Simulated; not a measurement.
# Cu3NF3, r2SCAN with spin-orbit coupling: a self-consistent calculation at fixed positions

Program: an electronic-structure code (development build), plane waves with its own PAW datasets. The cell is a known structure type with other elements put in, at an estimated volume. It was generated, and needn't be a real material.

## Input

Lengths are in Å, energies in eV and positions fractional. Keys for the starting density, mixing and convergence are left out.

```yaml
crystal:
  lattice:
    - [4.016567, 0.0, 0.0]
    - [0.0, 4.016567, 0.0]
    - [0.0, 0.0, 4.016567]
  atoms:
    - { symbol: Cu, position: [0.0, 0.5, 0.5], spin: 1, spin_axis: [1.0, 0.0, 0.0] }
    - { symbol: Cu, position: [0.5, 0.0, 0.5], spin: 1, spin_axis: [1.0, 0.0, 0.0] }
    - { symbol: Cu, position: [0.5, 0.5, 0.0], spin: 1, spin_axis: [1.0, 0.0, 0.0] }
    - { symbol: "N", position: [0.5, 0.5, 0.5] }
    - { symbol: F, position: [0.5, 0.0, 0.0] }
    - { symbol: F, position: [0.0, 0.5, 0.0] }
    - { symbol: F, position: [0.0, 0.0, 0.5] }
kpoints:
  mp_grid: { grid: [5, 5, 5], shift: [0.0, 0.0, 0.0] }
magnetization:
  noncollinear: true
  spin_orbit: true
scf:
  occupations: { method: fermi_dirac }
hamiltonian:
  pseudopotentials: { kind: paw_fr }
  xc: r2scan
basis:
  ecutwfc: 500
```

## Result

- Free energy: -22699.2910 eV per cell, -3242.7559 eV per atom (its zero depends on the PAW datasets)
- Energy extrapolated to zero smearing: -22699.2379 eV per cell
- Valence electrons: 83
- k-points at the start of the run: 18
- Spin: spinor wavefunctions
- Total spin moment of the cell: about (1.3, 0.0, 0.0) μB

Electrons near each atom are the smooth valence density's integral over a sphere (radii in Å: Cu 1.40, N 1.02, F 0.96). The spheres may overlap, only waves up to 11 Å⁻¹ are summed, and the values aren't ionic charges. The spin moments are the program's own, under a smooth weight round each atom that overlaps its neighbours', so an atom can show some of a neighbour's spin and they needn't add up to the total.

| Atom | Electrons | Spin moment (x, y, z), μB |
|---|---|---|
| Cu 1 | 19.07 | 0.32, 0.00, 0.00 |
| Cu 2 | 19.07 | 0.32, 0.00, 0.00 |
| Cu 3 | 19.07 | 0.32, 0.00, 0.00 |
| N 4 | 4.94 | 0.26, 0.00, 0.00 |
| F 5 | 6.82 | 0.09, 0.00, 0.00 |
| F 6 | 6.82 | 0.09, 0.00, 0.00 |
| F 7 | 6.82 | 0.09, 0.00, 0.00 |

Long-wave Fourier components of the smooth valence density, as its integral over the cell times exp(-iG·r), in electrons:

| h k l | d, Å | Re | Im |
|---|---|---|---|
| 0 0 1 | 4.017 | -14.0 | 0.00 |
| 0 1 0 | 4.017 | -14.0 | 0.00 |
| 1 0 0 | 4.017 | -14.0 | 0.00 |
| 0 1 1 | 2.840 | -16.1 | 0.00 |
| 0 1 -1 | 2.840 | -16.1 | 0.00 |
| 1 0 1 | 2.840 | -16.1 | 0.00 |
| 1 0 -1 | 2.840 | -16.1 | 0.00 |
| 1 1 0 | 2.840 | -16.1 | 0.00 |
| 1 -1 0 | 2.840 | -16.1 | 0.00 |
| 1 1 1 | 2.319 | 21.6 | 0.00 |
| 1 1 -1 | 2.319 | 21.6 | 0.00 |
| 1 -1 1 | 2.319 | 21.6 | 0.00 |
| 1 -1 -1 | 2.319 | 21.6 | 0.00 |
| 0 0 2 | 2.008 | 48.6 | 0.00 |

This state isn't known to be the ground state.
